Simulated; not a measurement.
# Mn2P2Rb2, PBE: a self-consistent calculation at fixed positions

Program: an electronic-structure code (development build), plane waves with its own PAW datasets. The cell matches entry 1521903 of the Crystallography Open Database, at 0.981 times its volume per atom.

## Input

Lengths are in Å, energies in eV and positions fractional. Keys for the starting density, mixing and convergence are left out.

```yaml
crystal:
  lattice:
    - [4.239134, 0.0, 0.0]
    - [0.0, 4.239134, 0.0]
    - [0.0, 0.0, 7.904902]
  atoms:
    - { symbol: Mn, position: [0.0, 0.0, 0.0] }
    - { symbol: Mn, position: [0.5, 0.5, 0.0] }
    - { symbol: P, position: [0.0, 0.5, 0.1764] }
    - { symbol: P, position: [0.5, 0.0, 0.8236] }
    - { symbol: Rb, position: [0.0, 0.5, 0.6414] }
    - { symbol: Rb, position: [0.5, 0.0, 0.3586] }
kpoints:
  mp_grid: { grid: [4, 4, 3], shift: [0.5, 0.5, 0.0] }
magnetization:
  spin_polarized: false
scf:
  occupations: { method: fermi_dirac }
  lower_state_search: "off"
hamiltonian:
  pseudopotentials: { kind: paw }
  xc: pbe
basis:
  ecutwfc: 420
```

## Result

- Free energy: -15843.5541 eV per cell, -2640.5924 eV per atom (its zero depends on the PAW datasets)
- Energy extrapolated to zero smearing: -15843.4055 eV per cell
- Valence electrons: 58
- k-points at the start of the run: 6
- Spin: not polarised

Electrons near each atom are the smooth valence density's integral over a sphere (radii in Å: Mn 1.40, P 1.39, Rb 1.40). The spheres may overlap, only waves up to 11 Å⁻¹ are summed, and the values aren't ionic charges.

| Atom | Electrons |
|---|---|
| Mn 1 | 14.29 |
| Mn 2 | 14.29 |
| P 3 | 4.48 |
| P 4 | 4.48 |
| Rb 5 | 7.51 |
| Rb 6 | 7.51 |

Long-wave Fourier components of the smooth valence density, as its integral over the cell times exp(-iG·r), in electrons:

| h k l | d, Å | Re | Im |
|---|---|---|---|
| 0 0 1 | 7.905 | 22.4 | 0.00 |
| 0 0 2 | 3.953 | 18.0 | 0.00 |
| 0 1 1 | 3.736 | 0.00 | -3.39 |
| 0 1 -1 | 3.736 | 0.00 | 3.39 |
| 1 0 1 | 3.736 | 0.00 | 3.39 |
| 1 0 -1 | 3.736 | 0.00 | -3.39 |
| 1 1 0 | 2.998 | 8.78 | 0.00 |
| 1 -1 0 | 2.998 | 8.78 | 0.00 |
| 0 1 2 | 2.891 | 0.00 | 10.2 |
| 0 1 -2 | 2.891 | 0.00 | -10.2 |
| 1 0 2 | 2.891 | 0.00 | -10.2 |
| 1 0 -2 | 2.891 | 0.00 | 10.2 |
| 1 1 1 | 2.803 | 23.5 | 0.00 |
| 1 1 -1 | 2.803 | 23.5 | 0.00 |

This state isn't known to be the ground state.
